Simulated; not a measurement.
# K4Pb2Be2, HSE06: a self-consistent calculation at fixed positions

Program: an electronic-structure code (development build), plane waves with its own PAW datasets. The cell is a known structure type with other elements put in, at an estimated volume. It was generated, and needn't be a real material.

## Input

Lengths are in Å, energies in eV and positions fractional. Keys for the starting density, mixing and convergence are left out.

```yaml
crystal:
  lattice:
    - [-6.20061, 0.0, 0.0]
    - [0.0, -4.12958, 5.259189]
    - [0.0, 4.12958, 5.259189]
  atoms:
    - { symbol: K, position: [0.75, 0.3213, 0.0147] }
    - { symbol: K, position: [0.25, 0.0147, 0.3213] }
    - { symbol: K, position: [0.75, 0.9547, 0.6869] }
    - { symbol: K, position: [0.25, 0.6869, 0.9547] }
    - { symbol: Pb, position: [0.75, 0.7719, 0.2281] }
    - { symbol: Pb, position: [0.25, 0.2281, 0.7719] }
    - { symbol: Be, position: [0.0, 0.4907, 0.4907] }
    - { symbol: Be, position: [0.5, 0.4907, 0.4907] }
kpoints:
  mp_grid: { grid: [2, 2, 2], shift: [0, 0, 0] }
magnetization:
  spin_polarized: false
scf:
  occupations: { method: cold, width: 0.0409 }
hamiltonian:
  pseudopotentials: { kind: paw }
  xc: hse06
basis:
  ecutwfc: 420
```

## Result

The hybrid ran on the mesh above. Its free energy and density were then corrected to a 3×3×3 mesh, by adding the change that a PBE run showed between the two meshes.

- Free energy: -30158.8741 eV per cell, -3769.8593 eV per atom (its zero depends on the PAW datasets)
- Valence electrons: 68
- k-points at the start of the run: 6
- Spin: not polarised

Electrons near each atom are the smooth valence density's integral over a sphere (radii in Å: K 1.40, Pb 1.40, Be 1.31). The spheres may overlap, only waves up to 11 Å⁻¹ are summed, and the values aren't ionic charges.

| Atom | Electrons |
|---|---|
| K 1 | 7.84 |
| K 2 | 7.84 |
| K 3 | 7.85 |
| K 4 | 7.85 |
| Pb 5 | 12.11 |
| Pb 6 | 12.11 |
| Be 7 | 1.27 |
| Be 8 | 1.27 |

Long-wave Fourier components of the smooth valence density, as its integral over the cell times exp(-iG·r), in electrons:

| h k l | d, Å | Re | Im |
|---|---|---|---|
| 0 0 1 | 6.496 | 8.95 | 1.42 |
| 0 1 0 | 6.496 | 8.95 | 1.42 |
| 0 1 1 | 5.259 | 8.96 | -0.84 |
| 1 0 1 | 4.485 | 11.2 | 0.55 |
| 1 0 -1 | 4.485 | -11.2 | 0.55 |
| 1 1 0 | 4.485 | -11.2 | -0.55 |
| 1 -1 0 | 4.485 | 11.2 | -0.55 |
| 0 1 -1 | 4.130 | -23.2 | 0.00 |
| 1 1 -1 | 3.437 | 17.2 | 0.00 |
| 1 -1 1 | 3.437 | -17.2 | 0.00 |
| 0 0 2 | 3.248 | -11.7 | 2.40 |
| 0 2 0 | 3.248 | -11.7 | 2.40 |
| 0 1 2 | 3.227 | -11.9 | -1.66 |
| 0 2 1 | 3.227 | -11.9 | -1.66 |

This state isn't known to be the ground state.
